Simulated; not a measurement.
# Si6Nd3, PBE: a self-consistent calculation at fixed positions

Program: an electronic-structure code (development build), plane waves with its own PAW datasets. The cell is a known structure type with other elements put in, at an estimated volume. It was generated, and needn't be a real material.

## Input

Lengths are in Å, energies in eV and positions fractional. Keys for the starting density, mixing and convergence are left out.

```yaml
crystal:
  lattice:
    - [2.63012758, 4.55551153, 0.0]
    - [-2.63012758, 4.55551153, 0.0]
    - [0.0, 0.0, 7.16920125]
  atoms:
    - { symbol: Si, position: [0.164, 0.164, 0.5] }
    - { symbol: Si, position: [0.836, 0.328, 0.83333] }
    - { symbol: Si, position: [0.672, 0.164, 0.16667] }
    - { symbol: Si, position: [0.836, 0.836, 0.5] }
    - { symbol: Si, position: [0.164, 0.672, 0.83333] }
    - { symbol: Si, position: [0.328, 0.836, 0.16667] }
    - { symbol: Nd, position: [0.5, 0.5, 0.5] }
    - { symbol: Nd, position: [0.5, 0.0, 0.83333] }
    - { symbol: Nd, position: [0.0, 0.5, 0.16667] }
kpoints:
  mp_grid: { grid: [4, 4, 3], shift: [0.0, 0.0, 0.0] }
magnetization:
  spin_polarized: true
scf:
  occupations: { method: fermi_dirac }
hamiltonian:
  pseudopotentials: { kind: paw }
  xc: pbe
basis:
  ecutwfc: 420
```

## Result

- Free energy: -25807.6996 eV per cell, -2867.5222 eV per atom (its zero depends on the PAW datasets)
- Energy extrapolated to zero smearing: -25807.3966 eV per cell
- Valence electrons: 66
- k-points at the start of the run: 8
- Spin: collinear
- Total spin moment of the cell: about 10.4 μB

Electrons near each atom are the smooth valence density's integral over a sphere (radii in Å: Si 1.40, Nd 1.40). The spheres may overlap, only waves up to 11 Å⁻¹ are summed, and the values aren't ionic charges. The spin moments are the program's own, from other spheres that don't overlap.

| Atom | Electrons | Spin moment, μB |
|---|---|---|
| Si 1 | 3.22 | 0.04 |
| Si 2 | 3.22 | 0.04 |
| Si 3 | 3.22 | 0.04 |
| Si 4 | 3.22 | 0.04 |
| Si 5 | 3.22 | 0.04 |
| Si 6 | 3.22 | 0.04 |
| Nd 7 | 11.80 | 3.07 |
| Nd 8 | 11.80 | 3.07 |
| Nd 9 | 11.80 | 3.07 |

Long-wave Fourier components of the smooth valence density, as its integral over the cell times exp(-iG·r), in electrons:

| h k l | d, Å | Re | Im |
|---|---|---|---|
| 0 1 0 | 4.556 | -7.19 | 0.00 |
| 1 0 0 | 4.556 | -7.19 | 0.00 |
| 1 1 0 | 4.556 | -7.19 | 0.00 |
| 0 1 1 | 3.845 | 6.76 | 11.7 |
| 0 1 -1 | 3.845 | 6.76 | -11.7 |
| 1 0 1 | 3.845 | 6.76 | -11.7 |
| 1 0 -1 | 3.845 | 6.76 | 11.7 |
| 1 1 1 | 3.845 | -13.5 | 0.00 |
| 1 1 -1 | 3.845 | -13.5 | 0.00 |
| 0 1 2 | 2.817 | -5.12 | 8.86 |
| 0 1 -2 | 2.817 | -5.12 | -8.86 |
| 1 0 2 | 2.817 | -5.12 | -8.86 |
| 1 0 -2 | 2.817 | -5.12 | 8.86 |
| 1 1 2 | 2.817 | 10.2 | 0.00 |

A later search on this cell and these settings reached a state 1.6 meV per atom lower, so the state above isn't the ground state. An open f shell has many self-consistent states, and a run often ends in a higher one.
